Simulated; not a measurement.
# Mo2Te4, r2SCAN: a self-consistent calculation at fixed positions

Program: an electronic-structure code (development build), plane waves with its own PAW datasets. The cell is strained, with displaced atoms. It was generated, and needn't be a real material.

## Input

Lengths are in Å, energies in eV and positions fractional. Keys for the starting density, mixing and convergence are left out.

```yaml
crystal:
  lattice:
    - [1.755129, 2.859924, 0.040146]
    - [-1.737282, 2.84962, -0.023616]
    - [0.253016, 0.037871, 13.98445]
  atoms:
    - { symbol: Mo, position: [0.33254, 0.336816, 0.251505] }
    - { symbol: Mo, position: [0.665554, 0.677009, 0.756054] }
    - { symbol: Te, position: [0.335663, 0.329913, 0.628408] }
    - { symbol: Te, position: [0.656997, 0.683555, 0.128849] }
    - { symbol: Te, position: [0.320068, 0.334285, 0.875012] }
    - { symbol: Te, position: [0.670844, 0.661765, 0.377073] }
kpoints:
  mp_grid: { grid: [6, 6, 2], shift: [0.0, 0.0, 0.0] }
magnetization:
  spin_polarized: false
scf:
  occupations: { method: fermi_dirac }
  lower_state_search: "off"
hamiltonian:
  pseudopotentials: { kind: paw }
  xc: r2scan
basis:
  ecutwfc: 500
```

## Result

- Free energy: -37915.1182 eV per cell, -6319.1864 eV per atom (its zero depends on the PAW datasets)
- Energy extrapolated to zero smearing: -37915.1174 eV per cell
- Valence electrons: 92
- k-points at the start of the run: 40
- Spin: not polarised

Electrons near each atom are the smooth valence density's integral over a sphere (radii in Å: Mo 1.40, Te 1.40). The spheres may overlap, only waves up to 11 Å⁻¹ are summed, and the values aren't ionic charges.

| Atom | Electrons |
|---|---|
| Mo 1 | 13.00 |
| Mo 2 | 13.02 |
| Te 3 | 14.33 |
| Te 4 | 14.39 |
| Te 5 | 14.44 |
| Te 6 | 14.36 |

Long-wave Fourier components of the smooth valence density, as its integral over the cell times exp(-iG·r), in electrons:

| h k l | d, Å | Re | Im |
|---|---|---|---|
| 0 0 1 | 13.977 | 0.22 | 0.10 |
| 0 0 2 | 6.989 | -25.7 | 1.20 |
| 0 0 3 | 4.659 | -1.33 | -0.19 |
| 0 0 4 | 3.494 | -24.4 | 0.79 |
| 1 0 0 | 2.986 | -26.3 | -0.52 |
| 0 1 0 | 2.970 | -25.4 | 0.56 |
| 1 0 1 | 2.941 | 9.76 | -0.13 |
| 0 1 -1 | 2.922 | -9.19 | 0.31 |
| 1 0 -1 | 2.900 | -9.64 | -1.09 |
| 0 1 1 | 2.889 | 10.2 | 0.64 |
| 1 1 0 | 2.855 | -26.6 | 0.07 |
| 1 1 1 | 2.800 | -9.83 | -0.76 |
| 0 0 5 | 2.796 | 1.51 | -0.46 |
| 1 1 -1 | 2.794 | 8.38 | 0.67 |

This state isn't known to be the ground state.
